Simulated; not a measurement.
# Ir3Si2Ce, a composed functional +U: a self-consistent calculation at fixed positions

Program: an electronic-structure code (development build), plane waves with its own PAW datasets. The cell is a known structure type with other elements put in, at an estimated volume. It was generated, and needn't be a real material.

## Input

Lengths are in Å, energies in eV and positions fractional. Keys for the starting density, mixing and convergence are left out.

```yaml
crystal:
  lattice:
    - [2.960501, 5.127737, 0.0]
    - [-2.960501, 5.127737, 0.0]
    - [0.0, 0.0, 3.28873]
  atoms:
    - { symbol: Ir, position: [0.5, 0.5, 0.5] }
    - { symbol: Ir, position: [0.5, 0.0, 0.5] }
    - { symbol: Ir, position: [0.0, 0.5, 0.5] }
    - { symbol: Si, position: [0.3333, 0.3334, 0.0] }
    - { symbol: Si, position: [0.6666, 0.6667, 0.0] }
    - { symbol: Ce, position: [0.0, 0.0, 0.0] }
kpoints:
  mp_grid: { grid: [4, 4, 6], shift: [0.0, 0.0, 0.5] }
magnetization:
  spin_polarized: false
scf:
  occupations: { method: fermi_dirac }
hamiltonian:
  pseudopotentials: { kind: paw }
  xc: { exchange: rpw86, correlation: pbe }
  hubbard:
    projectors: all-electron-ortho-atomic
    sites:
      - { species: Ce, l: f, u: 4.53, j: 0.7 }
      - { species: Ir, l: d, u: 2.83, j: 0.71 }
basis:
  ecutwfc: 420
```

## Result

- Free energy: -43962.4174 eV per cell, -7327.0696 eV per atom (its zero depends on the PAW datasets)
- Energy extrapolated to zero smearing: -43962.3362 eV per cell
- Valence electrons: 71
- k-points at the start of the run: 48 (the crystal's symmetry wasn't imposed)
- Spin: not polarised

Electrons near each atom are the smooth valence density's integral over a sphere (radii in Å: Ir 1.40, Si 1.40, Ce 1.40). The spheres may overlap, only waves up to 11 Å⁻¹ are summed, and the values aren't ionic charges.

| Atom | Electrons |
|---|---|
| Ir 1 | 16.32 |
| Ir 2 | 16.32 |
| Ir 3 | 16.32 |
| Si 4 | 4.40 |
| Si 5 | 4.40 |
| Ce 6 | 9.27 |

Eigenvalues of the Hubbard occupation matrices (for one spin):

- Ir 1 5d: 0.72 0.77 0.83 0.89 0.89
- Ir 2 5d: 0.72 0.77 0.83 0.89 0.89
- Ir 3 5d: 0.72 0.77 0.83 0.89 0.89
- Ce 6 4f: 0.01 0.01 0.01 0.02 0.02 0.03 0.40

Long-wave Fourier components of the smooth valence density, as its integral over the cell times exp(-iG·r), in electrons:

| h k l | d, Å | Re | Im |
|---|---|---|---|
| 0 1 0 | 5.128 | -8.30 | 0.00 |
| 1 0 0 | 5.128 | -8.30 | 0.00 |
| 1 1 0 | 5.128 | -8.30 | 0.00 |
| 0 0 1 | 3.289 | -24.7 | 0.00 |
| 1 -1 0 | 2.961 | -3.49 | 0.00 |
| 1 2 0 | 2.961 | -3.49 | 0.00 |
| 2 1 0 | 2.961 | -3.49 | 0.00 |
| 0 1 1 | 2.768 | 12.1 | 0.00 |
| 0 1 -1 | 2.768 | 12.1 | 0.00 |
| 1 0 1 | 2.768 | 12.1 | 0.00 |
| 1 0 -1 | 2.768 | 12.1 | 0.00 |
| 1 1 1 | 2.768 | 12.1 | 0.00 |
| 1 1 -1 | 2.768 | 12.1 | 0.00 |
| 0 2 0 | 2.564 | 27.8 | 0.00 |

This state isn't known to be the ground state.
